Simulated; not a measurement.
# Cs4Sn2As4, a composed functional: a self-consistent calculation at fixed positions

Program: an electronic-structure code (development build), plane waves with its own PAW datasets. The cell is a known structure type with other elements put in, at an estimated volume, with no exact symmetry. It was generated, and needn't be a real material.

## Input

Lengths are in Å, energies in eV and positions fractional. Keys for the starting density, mixing and convergence are left out.

```yaml
crystal:
  lattice:
    - [0.00020435, 0.00032068, 7.1815394]
    - [7.56840153, -3.99161493, 3.59080662]
    - [7.569835, 3.99471959, -3.59037567]
  atoms:
    - { symbol: Cs, position: [0.327256, 0.012716, 0.692475] }
    - { symbol: Cs, position: [0.654629, 0.024391, 0.328203] }
    - { symbol: Cs, position: [0.161196, 0.690729, 0.025707] }
    - { symbol: Cs, position: [0.80444, 0.31235, 0.963066] }
    - { symbol: Sn, position: [0.241035, 0.50681, 0.503505] }
    - { symbol: Sn, position: [0.724618, 0.490895, 0.474875] }
    - { symbol: As, position: [0.319802, 0.757842, 0.401462] }
    - { symbol: As, position: [0.607347, 0.260565, 0.553817] }
    - { symbol: As, position: [0.196996, 0.420216, 0.767988] }
    - { symbol: As, position: [0.891269, 0.551321, 0.219935] }
kpoints:
  mp_grid: { grid: [4, 3, 3], shift: [0.0, 0.5, 0.5] }
magnetization:
  spin_polarized: false
scf:
  occupations: { method: methfessel_paxton, width: 0.0174 }
  lower_state_search: "off"
hamiltonian:
  pseudopotentials: { kind: paw }
  xc: { exchange: { rpbe: 0.39, slater: 0.61 }, correlation: vwn5 }
basis:
  ecutwfc: 420
```

## Result

- Free energy: -53613.5032 eV per cell, -5361.3503 eV per atom (its zero depends on the PAW datasets)
- Energy extrapolated to zero smearing: -53613.5032 eV per cell
- Valence electrons: 124
- k-points at the start of the run: 19
- Spin: not polarised

Electrons near each atom are the smooth valence density's integral over a sphere (radii in Å: Cs 1.40, Sn 1.40, As 1.40). The spheres may overlap, only waves up to 11 Å⁻¹ are summed, and the values aren't ionic charges.

| Atom | Electrons |
|---|---|
| Cs 1 | 6.68 |
| Cs 2 | 6.68 |
| Cs 3 | 6.69 |
| Cs 4 | 6.69 |
| Sn 5 | 12.50 |
| Sn 6 | 12.22 |
| As 7 | 14.07 |
| As 8 | 14.17 |
| As 9 | 13.99 |
| As 10 | 13.93 |

Long-wave Fourier components of the smooth valence density, as its integral over the cell times exp(-iG·r), in electrons:

| h k l | d, Å | Re | Im |
|---|---|---|---|
| 0 1 1 | 7.569 | 36.2 | 4.99 |
| 0 0 1 | 7.065 | -36.9 | -4.09 |
| 0 1 0 | 7.063 | -41.8 | -4.02 |
| 1 1 0 | 6.489 | 3.33 | 9.65 |
| 1 0 -1 | 6.488 | 5.68 | 8.03 |
| 1 0 0 | 5.340 | -3.51 | -7.72 |
| 1 1 -1 | 5.340 | -2.30 | -2.20 |
| 1 1 1 | 4.364 | -24.5 | -5.88 |
| 1 0 -2 | 4.364 | -22.8 | 10.2 |
| 1 -1 -1 | 4.363 | 17.9 | -9.64 |
| 1 2 0 | 4.363 | 21.9 | -1.12 |
| 0 1 2 | 4.267 | -21.2 | -1.74 |
| 0 2 1 | 4.265 | -26.3 | -3.09 |
| 1 2 1 | 4.129 | 8.84 | -3.85 |

This state isn't known to be the ground state.
